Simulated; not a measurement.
# Mg4Sb4Eu2, PBE: a self-consistent calculation at fixed positions

Program: an electronic-structure code (development build), plane waves with its own PAW datasets. The cell matches entry 7222675 of the Crystallography Open Database, at 1.044 times its volume per atom.

## Input

Lengths are in Å, energies in eV and positions fractional. Keys for the starting density, mixing and convergence are left out.

```yaml
crystal:
  lattice:
    - [4.76361935, 0.0, 0.0]
    - [-4.76361935, 8.25083222, 0.0]
    - [0.0, 0.0, 7.83688943]
  atoms:
    - { symbol: Mg, position: [0.3333, 0.33335, 0.6308] }
    - { symbol: Mg, position: [0.3333, 0.83335, 0.6308] }
    - { symbol: Mg, position: [0.6667, 0.16665, 0.3692] }
    - { symbol: Mg, position: [0.6667, 0.66665, 0.3692] }
    - { symbol: Sb, position: [0.6667, 0.16665, 0.7471] }
    - { symbol: Sb, position: [0.6667, 0.66665, 0.7471] }
    - { symbol: Sb, position: [0.3333, 0.33335, 0.2529] }
    - { symbol: Sb, position: [0.3333, 0.83335, 0.2529] }
    - { symbol: Eu, position: [0.0, 0.0, 0.0] }
    - { symbol: Eu, position: [0.0, 0.5, 0.0] }
kpoints:
  mp_grid: { grid: [4, 2, 3], shift: [0.0, 0.5, 0.5] }
magnetization:
  spin_polarized: true
scf:
  occupations: { method: methfessel_paxton, width: 0.1372 }
hamiltonian:
  pseudopotentials: { kind: paw }
  xc: pbe
basis:
  ecutwfc: 420
```

## Result

- Free energy: -51173.5976 eV per cell, -5117.3598 eV per atom (its zero depends on the PAW datasets)
- Energy extrapolated to zero smearing: -51173.6167 eV per cell
- Valence electrons: 134
- k-points at the start of the run: 12
- Spin: collinear
- Total spin moment of the cell: about 14.0 μB

Electrons near each atom are the smooth valence density's integral over a sphere (radii in Å: Mg 1.40, Sb 1.40, Eu 1.40). The spheres may overlap, only waves up to 11 Å⁻¹ are summed, and the values aren't ionic charges. The spin moments are the program's own, from other spheres that don't overlap.

| Atom | Electrons | Spin moment, μB |
|---|---|---|
| Mg 1 | 8.84 | -0.01 |
| Mg 2 | 8.84 | -0.01 |
| Mg 3 | 8.84 | -0.01 |
| Mg 4 | 8.84 | -0.01 |
| Sb 5 | 13.23 | -0.03 |
| Sb 6 | 13.23 | -0.03 |
| Sb 7 | 13.23 | -0.03 |
| Sb 8 | 13.23 | -0.03 |
| Eu 9 | 14.76 | 6.90 |
| Eu 10 | 14.76 | 6.90 |

Long-wave Fourier components of the smooth valence density, as its integral over the cell times exp(-iG·r), in electrons:

| h k l | d, Å | Re | Im |
|---|---|---|---|
| 0 0 1 | 7.837 | 4.29 | 0.00 |
| 0 2 0 | 4.125 | -13.9 | 0.00 |
| 1 0 0 | 4.125 | -14.0 | 0.00 |
| 1 -2 0 | 4.125 | -14.0 | 0.00 |
| 0 0 2 | 3.918 | -22.0 | 0.00 |
| 0 2 1 | 3.651 | 49.8 | 0.00 |
| 0 2 -1 | 3.651 | 16.9 | 0.00 |
| 1 0 1 | 3.651 | 16.9 | 0.00 |
| 1 0 -1 | 3.651 | 49.8 | 0.00 |
| 1 -2 1 | 3.651 | 49.8 | 0.00 |
| 1 -2 -1 | 3.651 | 16.9 | 0.00 |
| 0 2 2 | 2.841 | 59.2 | 0.00 |
| 0 2 -2 | 2.841 | 13.8 | 0.00 |
| 1 0 2 | 2.841 | 13.8 | 0.00 |

This state isn't known to be the ground state.
